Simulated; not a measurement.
# CrLu2N2, a composed functional: a self-consistent calculation at fixed positions

Program: an electronic-structure code (development build), plane waves with its own PAW datasets. The cell is a known structure type with other elements put in, at an estimated volume. It was generated, and needn't be a real material.

## Input

Lengths are in Å, energies in eV and positions fractional. Keys for the starting density, mixing and convergence are left out.

```yaml
crystal:
  lattice:
    - [0.0, 3.50611038, 0.0]
    - [3.50611038, 0.0, 0.0]
    - [1.75305519, 1.75305519, -6.19246439]
  atoms:
    - { symbol: Cr, position: [0.0, 0.0, 0.0] }
    - { symbol: Lu, position: [0.336, 0.336, 0.328] }
    - { symbol: Lu, position: [0.664, 0.664, 0.672] }
    - { symbol: "N", position: [0.1455, 0.1455, 0.709] }
    - { symbol: "N", position: [0.8545, 0.8545, 0.291] }
kpoints:
  mp_grid: { grid: [5, 5, 3], shift: [0.5, 0.5, 0.0] }
magnetization:
  spin_polarized: false
scf:
  occupations: { method: fermi_dirac }
  lower_state_search: "off"
hamiltonian:
  pseudopotentials: { kind: paw }
  xc: { exchange: { rpw86: 0.29, slater: 0.71 }, correlation: pbe }
basis:
  ecutwfc: 420
```

## Result

- Free energy: -33127.8964 eV per cell, -6625.5793 eV per atom (its zero depends on the PAW datasets)
- Energy extrapolated to zero smearing: -33127.8250 eV per cell
- Valence electrons: 74
- k-points at the start of the run: 24
- Spin: not polarised

Electrons near each atom are the smooth valence density's integral over a sphere (radii in Å: Cr 1.40, Lu 1.40, N 1.02). The spheres may overlap, only waves up to 11 Å⁻¹ are summed, and the values aren't ionic charges.

| Atom | Electrons |
|---|---|
| Cr 1 | 14.07 |
| Lu 2 | 23.01 |
| Lu 3 | 23.01 |
| N 4 | 4.87 |
| N 5 | 4.87 |

Long-wave Fourier components of the smooth valence density, as its integral over the cell times exp(-iG·r), in electrons:

| h k l | d, Å | Re | Im |
|---|---|---|---|
| 0 0 1 | 6.192 | -10.9 | 0.00 |
| 0 1 0 | 3.373 | -4.35 | 0.00 |
| 0 1 1 | 3.373 | -4.35 | 0.00 |
| 1 0 0 | 3.373 | -4.35 | 0.00 |
| 1 0 1 | 3.373 | -4.35 | 0.00 |
| 0 0 2 | 3.096 | -15.9 | 0.00 |
| 0 1 2 | 2.672 | 34.8 | 0.00 |
| 0 1 -1 | 2.672 | 34.8 | 0.00 |
| 1 0 2 | 2.672 | 34.8 | 0.00 |
| 1 0 -1 | 2.672 | 34.8 | 0.00 |
| 1 1 1 | 2.479 | 43.9 | 0.00 |
| 1 -1 0 | 2.479 | 43.9 | 0.00 |
| 1 1 0 | 2.302 | -7.26 | 0.00 |
| 1 1 2 | 2.302 | -7.26 | 0.00 |

This state isn't known to be the ground state.
